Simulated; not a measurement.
# F6ZrV, PBE with spin-orbit coupling: a self-consistent calculation at fixed positions

Program: an electronic-structure code (development build), plane waves with its own PAW datasets. The cell is strained, with displaced atoms. It was generated, and needn't be a real material.

## Input

Lengths are in Å, energies in eV and positions fractional. Keys for the starting density, mixing and convergence are left out.

```yaml
crystal:
  lattice:
    - [-0.002118, 4.057005, 4.008682]
    - [3.967779, 0.05028, 3.956285]
    - [3.99588, 4.032709, 0.022178]
  atoms:
    - { symbol: F, position: [0.255415, 0.752841, 0.242023] }
    - { symbol: F, position: [0.253077, 0.760483, 0.769697] }
    - { symbol: F, position: [0.75523, 0.259717, 0.760085] }
    - { symbol: F, position: [0.765652, 0.24454, 0.237012] }
    - { symbol: F, position: [0.24423, 0.240558, 0.74258] }
    - { symbol: F, position: [0.766563, 0.724355, 0.244491] }
    - { symbol: Zr, position: [0.994091, 0.000768, 0.998718] }
    - { symbol: V, position: [0.502874, 0.503485, 0.502281], spin: 2, spin_axis: [0.62506, 0.07499, -0.77697] }
kpoints:
  mp_grid: { grid: [4, 4, 4], shift: [0.0, 0.5, 0.5] }
magnetization:
  noncollinear: true
  spin_orbit: true
scf:
  occupations: { method: cold, width: 0.065 }
hamiltonian:
  pseudopotentials: { kind: paw_fr }
  xc: pbe
basis:
  ecutwfc: 420
```

## Result

- Free energy: -11956.3904 eV per cell, -1494.5488 eV per atom (its zero depends on the PAW datasets)
- Energy extrapolated to zero smearing: -11956.3904 eV per cell
- Valence electrons: 67
- k-points at the start of the run: 64
- Spin: spinor wavefunctions
- Total spin moment of the cell: about (1.9, 0.2, -2.3) μB

Electrons near each atom are the smooth valence density's integral over a sphere (radii in Å: F 0.96, Zr 1.40, V 1.40). The spheres may overlap, only waves up to 11 Å⁻¹ are summed, and the values aren't ionic charges. The spin moments are the program's own, under a smooth weight round each atom that overlaps its neighbours', so an atom can show some of a neighbour's spin and they needn't add up to the total.

| Atom | Electrons | Spin moment (x, y, z), μB |
|---|---|---|
| F 1 | 6.76 | 0.08, 0.01, -0.09 |
| F 2 | 6.81 | 0.07, 0.01, -0.08 |
| F 3 | 6.79 | 0.07, 0.01, -0.09 |
| F 4 | 6.79 | 0.06, 0.01, -0.08 |
| F 5 | 6.78 | 0.07, 0.01, -0.09 |
| F 6 | 6.79 | 0.11, 0.01, -0.14 |
| Zr 7 | 11.06 | 0.04, 0.01, -0.05 |
| V 8 | 12.41 | 1.48, 0.18, -1.84 |

Long-wave Fourier components of the smooth valence density, as its integral over the cell times exp(-iG·r), in electrons:

| h k l | d, Å | Re | Im |
|---|---|---|---|
| 1 0 0 | 4.639 | -0.69 | 0.40 |
| 1 1 1 | 4.635 | 0.69 | 0.66 |
| 0 0 1 | 4.601 | -0.12 | 0.15 |
| 0 1 0 | 4.558 | -2.38 | 0.12 |
| 1 0 1 | 4.019 | 29.5 | -0.39 |
| 0 1 1 | 3.983 | 29.5 | 1.41 |
| 1 1 0 | 3.971 | 29.4 | -2.92 |
| 2 1 1 | 2.852 | 2.90 | -1.47 |
| 1 1 2 | 2.838 | 3.21 | 3.52 |
| 1 0 -1 | 2.823 | 3.00 | 1.04 |
| 1 -1 0 | 2.820 | 2.70 | -0.85 |
| 1 2 1 | 2.801 | 3.14 | -2.90 |
| 0 1 -1 | 2.799 | 2.83 | -0.47 |
| 2 1 2 | 2.434 | -1.27 | 1.03 |

This state isn't known to be the ground state.
